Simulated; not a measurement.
# Cu2P4Ho2, PBE: a self-consistent calculation at fixed positions

Program: an electronic-structure code (development build), plane waves with its own PAW datasets. The cell is strained, with displaced atoms. It was generated, and needn't be a real material.

## Input

Lengths are in Å, energies in eV and positions fractional. Keys for the starting density, mixing and convergence are left out.

```yaml
crystal:
  lattice:
    - [2.48447, 2.517879, -0.034971]
    - [2.551395, -2.5844, -0.05054]
    - [0.156411, -0.028306, -9.437663]
  atoms:
    - { symbol: Cu, position: [0.237527, 0.275028, 0.468958], spin: 1.0 }
    - { symbol: Cu, position: [0.772819, 0.683482, 0.470457], spin: -1.0 }
    - { symbol: P, position: [0.220149, 0.182134, 0.000383] }
    - { symbol: P, position: [0.770261, 0.791459, 0.987119] }
    - { symbol: Ho, position: [0.23378, 0.722144, 0.757747], spin: 4.0 }
    - { symbol: Ho, position: [0.78793, 0.242156, 0.251982], spin: -4.0 }
    - { symbol: P, position: [0.236015, 0.717502, 0.370934] }
    - { symbol: P, position: [0.711868, 0.226161, 0.646645] }
kpoints:
  mp_grid: { grid: [5, 5, 2], shift: [0.5, 0.5, 0.5] }
magnetization:
  spin_polarized: true
scf:
  occupations: { method: fermi_dirac, width: 0.0112 }
hamiltonian:
  pseudopotentials: { kind: paw }
  xc: pbe
basis:
  ecutwfc: 420
```

## Result

- Free energy: -38913.6202 eV per cell, -4864.2025 eV per atom (its zero depends on the PAW datasets)
- Energy extrapolated to zero smearing: -38913.6197 eV per cell
- Valence electrons: 100
- k-points at the start of the run: 25
- Spin: collinear
- Total spin moment of the cell: about -0.1 μB

Electrons near each atom are the smooth valence density's integral over a sphere (radii in Å: Cu 1.40, P 1.39, Ho 1.40). The spheres may overlap, only waves up to 11 Å⁻¹ are summed, and the values aren't ionic charges. The spin moments are the program's own, from other spheres that don't overlap.

| Atom | Electrons | Spin moment, μB |
|---|---|---|
| Cu 1 | 19.90 | -0.01 |
| Cu 2 | 19.92 | -0.01 |
| P 3 | 4.76 | 0.00 |
| P 4 | 4.77 | 0.00 |
| Ho 5 | 19.11 | 3.72 |
| Ho 6 | 19.14 | -3.72 |
| P 7 | 6.78 | -0.01 |
| P 8 | 4.88 | -0.01 |

Long-wave Fourier components of the smooth valence density, as its integral over the cell times exp(-iG·r), in electrons:

| h k l | d, Å | Re | Im |
|---|---|---|---|
| 0 0 1 | 9.434 | -32.3 | -6.30 |
| 0 0 2 | 4.717 | 2.60 | 15.3 |
| 0 1 0 | 3.630 | -9.24 | -1.24 |
| 1 0 0 | 3.537 | 8.94 | -0.52 |
| 0 1 1 | 3.420 | -16.1 | 0.96 |
| 0 1 -1 | 3.357 | 35.8 | 2.87 |
| 1 0 1 | 3.333 | 22.2 | -3.73 |
| 1 0 -1 | 3.290 | -26.9 | 2.57 |
| 0 0 3 | 3.144 | -19.2 | -16.2 |
| 0 1 2 | 2.917 | -8.73 | -3.96 |
| 1 0 2 | 2.857 | 3.27 | 1.88 |
| 0 1 -2 | 2.839 | -1.24 | 3.46 |
| 1 0 -2 | 2.803 | -4.79 | -2.03 |
| 1 -1 0 | 2.550 | 1.07 | 0.13 |

This state isn't known to be the ground state. An open f shell has many self-consistent states, and a run often ends in a higher one.
